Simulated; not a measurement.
# Re4Y2, r2SCAN0: a self-consistent calculation at fixed positions

Program: an electronic-structure code (development build), plane waves with its own PAW datasets. The cell is a known structure type with other elements put in, at an estimated volume. It was generated, and needn't be a real material.

## Input

Lengths are in Å, energies in eV and positions fractional. Keys for the starting density, mixing and convergence are left out.

```yaml
crystal:
  lattice:
    - [0.0, 3.80061754, 3.80061754]
    - [3.80061754, 0.0, 3.80061754]
    - [3.80061754, 3.80061754, 0.0]
  atoms:
    - { symbol: Re, position: [0.625, 0.625, 0.625], spin: 2.0 }
    - { symbol: Re, position: [0.125, 0.625, 0.625], spin: -2.0 }
    - { symbol: Re, position: [0.625, 0.625, 0.125], spin: 2.0 }
    - { symbol: Re, position: [0.625, 0.125, 0.625], spin: -2.0 }
    - { symbol: "Y", position: [0.0, 0.0, 0.0] }
    - { symbol: "Y", position: [0.25, 0.25, 0.25] }
kpoints:
  mp_grid: { grid: [3, 3, 3], shift: [0, 0, 0] }
magnetization:
  spin_polarized: true
scf:
  occupations: { method: gaussian, width: 0.1092 }
hamiltonian:
  pseudopotentials: { kind: paw }
  xc: r2scan0
basis:
  ecutwfc: 500
```

## Result

The hybrid ran on the mesh above. Its free energy and density were then corrected to a 4×4×4 mesh, by adding the change that an r2SCAN run showed between the two meshes.

- Free energy: -51226.2708 eV per cell, -8537.7118 eV per atom (its zero depends on the PAW datasets)
- Valence electrons: 82
- k-points at the start of the run: 8
- Spin: collinear
- Total spin moment of the cell: about -0.2 μB

Electrons near each atom are the smooth valence density's integral over a sphere (radii in Å: Re 1.40, Y 1.40). The spheres may overlap, only waves up to 11 Å⁻¹ are summed, and the values aren't ionic charges. The spin moments are the program's own, from other spheres that don't overlap.

| Atom | Electrons | Spin moment, μB |
|---|---|---|
| Re 1 | 13.81 | -0.04 |
| Re 2 | 13.81 | -0.05 |
| Re 3 | 13.81 | -0.04 |
| Re 4 | 13.81 | -0.05 |
| Y 5 | 9.00 | 0.00 |
| Y 6 | 9.00 | 0.00 |

Long-wave Fourier components of the smooth valence density, as its integral over the cell times exp(-iG·r), in electrons:

| h k l | d, Å | Re | Im |
|---|---|---|---|
| 0 1 0 | 4.389 | -8.31 | 8.31 |
| 1 0 0 | 4.389 | -8.31 | 8.31 |
| 0 0 1 | 4.389 | -8.31 | 8.31 |
| 1 1 1 | 4.389 | -8.31 | -8.31 |
| 1 -1 0 | 2.687 | 9.08 | 0.00 |
| 0 1 -1 | 2.687 | 9.05 | 0.00 |
| 1 0 -1 | 2.687 | 9.05 | 0.00 |
| 1 2 1 | 2.687 | 9.05 | 0.00 |
| 2 1 1 | 2.687 | 9.05 | 0.00 |
| 1 1 2 | 2.687 | 9.08 | 0.00 |
| 0 2 1 | 2.292 | 11.7 | 11.7 |
| 1 2 0 | 2.292 | 11.7 | 11.7 |
| 1 -1 1 | 2.292 | 11.7 | -11.7 |
| 1 -1 -1 | 2.292 | 11.7 | 11.7 |

This state isn't known to be the ground state.
